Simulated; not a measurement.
# RhVKNiF3, PBE: a self-consistent calculation at fixed positions

Program: an electronic-structure code (development build), plane waves with its own PAW datasets. The cell is a stack of two films. It was generated, and needn't be a real material.

## Input

Lengths are in Å, energies in eV and positions fractional. Keys for the starting density, mixing and convergence are left out.

```yaml
crystal:
  lattice:
    - [3.381802, 0.053476, -0.040835]
    - [-0.053476, -3.391339, -0.111203]
    - [-0.107309, 0.292228, 9.082934]
  atoms:
    - { symbol: Rh, position: [0.401138, 0.955717, 0.190139] }
    - { symbol: V, position: [0.897193, 0.418654, 0.077312] }
    - { symbol: K, position: [0.520385, 0.978177, 0.785044] }
    - { symbol: Ni, position: [0.01275, 0.474917, 0.475847] }
    - { symbol: F, position: [0.083077, 0.004818, 0.497396] }
    - { symbol: F, position: [0.551282, 0.431028, 0.466655] }
    - { symbol: F, position: [0.073988, 0.394256, 0.772952] }
kpoints:
  mp_grid: { grid: [5, 5, 2], shift: [0.5, 0.5, 0.5] }
magnetization:
  spin_polarized: false
scf:
  occupations: { method: cold, width: 0.0116 }
  lower_state_search: "off"
hamiltonian:
  pseudopotentials: { kind: paw }
  xc: pbe
total_charge: -1
basis:
  ecutwfc: 420
```

## Result

- Free energy: -19103.6971 eV per cell, -2729.0996 eV per atom (its zero depends on the PAW datasets)
- Energy extrapolated to zero smearing: -19103.6971 eV per cell
- Valence electrons: 79
- k-points at the start of the run: 25
- Spin: not polarised

Electrons near each atom are the smooth valence density's integral over a sphere (radii in Å: Rh 1.40, V 1.40, K 1.40, Ni 1.38, F 0.96). The spheres may overlap, only waves up to 11 Å⁻¹ are summed, and the values aren't ionic charges.

| Atom | Electrons |
|---|---|
| Rh 1 | 16.20 |
| V 2 | 12.05 |
| K 3 | 8.15 |
| Ni 4 | 20.40 |
| F 5 | 6.93 |
| F 6 | 7.01 |
| F 7 | 6.76 |

Long-wave Fourier components of the smooth valence density, as its integral over the cell times exp(-iG·r), in electrons:

| h k l | d, Å | Re | Im |
|---|---|---|---|
| 0 0 1 | 9.066 | -11.0 | -10.1 |
| 0 0 2 | 4.533 | 10.6 | -6.08 |
| 0 1 0 | 3.385 | -9.17 | -8.81 |
| 1 0 0 | 3.380 | 11.1 | -5.55 |
| 0 1 -1 | 3.241 | 8.16 | 4.47 |
| 1 0 -1 | 3.194 | -9.61 | 0.07 |
| 1 0 1 | 3.141 | -12.7 | 8.05 |
| 0 1 1 | 3.105 | 13.6 | -0.92 |
| 0 0 3 | 3.022 | -36.4 | -22.4 |
| 0 1 -2 | 2.801 | -23.4 | 0.11 |
| 1 0 -2 | 2.743 | 21.2 | 4.67 |
| 1 0 2 | 2.677 | 20.8 | 8.02 |
| 0 1 2 | 2.631 | -20.6 | -11.0 |
| 1 -1 0 | 2.432 | -25.2 | -1.07 |

This state isn't known to be the ground state.
